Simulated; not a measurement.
# ThH2, PBE: a self-consistent calculation at fixed positions

Program: an electronic-structure code (development build), plane waves with its own PAW datasets. The cell is a known structure type with other elements put in, at an estimated volume. It was generated, and needn't be a real material.

## Input

Lengths are in Å, energies in eV and positions fractional. Keys for the starting density, mixing and convergence are left out.

```yaml
crystal:
  lattice:
    - [2.030634, 3.517157, 0.0]
    - [-2.030634, 3.517157, 0.0]
    - [0.0, 0.0, 2.816103]
  atoms:
    - { symbol: Th, position: [0.0, 0.0, 0.0] }
    - { symbol: H, position: [0.3333, 0.3334, 0.5] }
    - { symbol: H, position: [0.6666, 0.6667, 0.5] }
kpoints:
  mp_grid: { grid: [5, 5, 6], shift: [0.0, 0.0, 0.5] }
magnetization:
  spin_polarized: false
scf:
  occupations: { method: fermi_dirac }
  lower_state_search: "off"
hamiltonian:
  pseudopotentials: { kind: paw }
  xc: pbe
basis:
  ecutwfc: 420
```

## Result

- Free energy: -13264.3946 eV per cell, -4421.4649 eV per atom (its zero depends on the PAW datasets)
- Energy extrapolated to zero smearing: -13264.3519 eV per cell
- Valence electrons: 14
- k-points at the start of the run: 27
- Spin: not polarised

Electrons near each atom are the smooth valence density's integral over a sphere (radii in Å: Th 1.40, H 0.66). The spheres may overlap, only waves up to 11 Å⁻¹ are summed, and the values aren't ionic charges.

| Atom | Electrons |
|---|---|
| Th 1 | 8.84 |
| H 2 | 0.59 |
| H 3 | 0.59 |

Long-wave Fourier components of the smooth valence density, as its integral over the cell times exp(-iG·r), in electrons:

| h k l | d, Å | Re | Im |
|---|---|---|---|
| 0 1 0 | 3.517 | 4.45 | 0.00 |
| 1 0 0 | 3.517 | 4.45 | 0.00 |
| 1 1 0 | 3.517 | 4.45 | 0.00 |
| 0 0 1 | 2.816 | 1.67 | 0.00 |
| 0 1 1 | 2.198 | 1.94 | 0.00 |
| 0 1 -1 | 2.198 | 1.94 | 0.00 |
| 1 0 1 | 2.198 | 1.94 | 0.00 |
| 1 0 -1 | 2.198 | 1.94 | 0.00 |
| 1 1 1 | 2.198 | 1.94 | 0.00 |
| 1 1 -1 | 2.198 | 1.94 | 0.00 |
| 1 -1 0 | 2.031 | 2.13 | 0.00 |
| 1 2 0 | 2.031 | 2.13 | 0.00 |
| 2 1 0 | 2.031 | 2.13 | 0.00 |
| 0 2 0 | 1.759 | 0.11 | 0.00 |

This state isn't known to be the ground state.
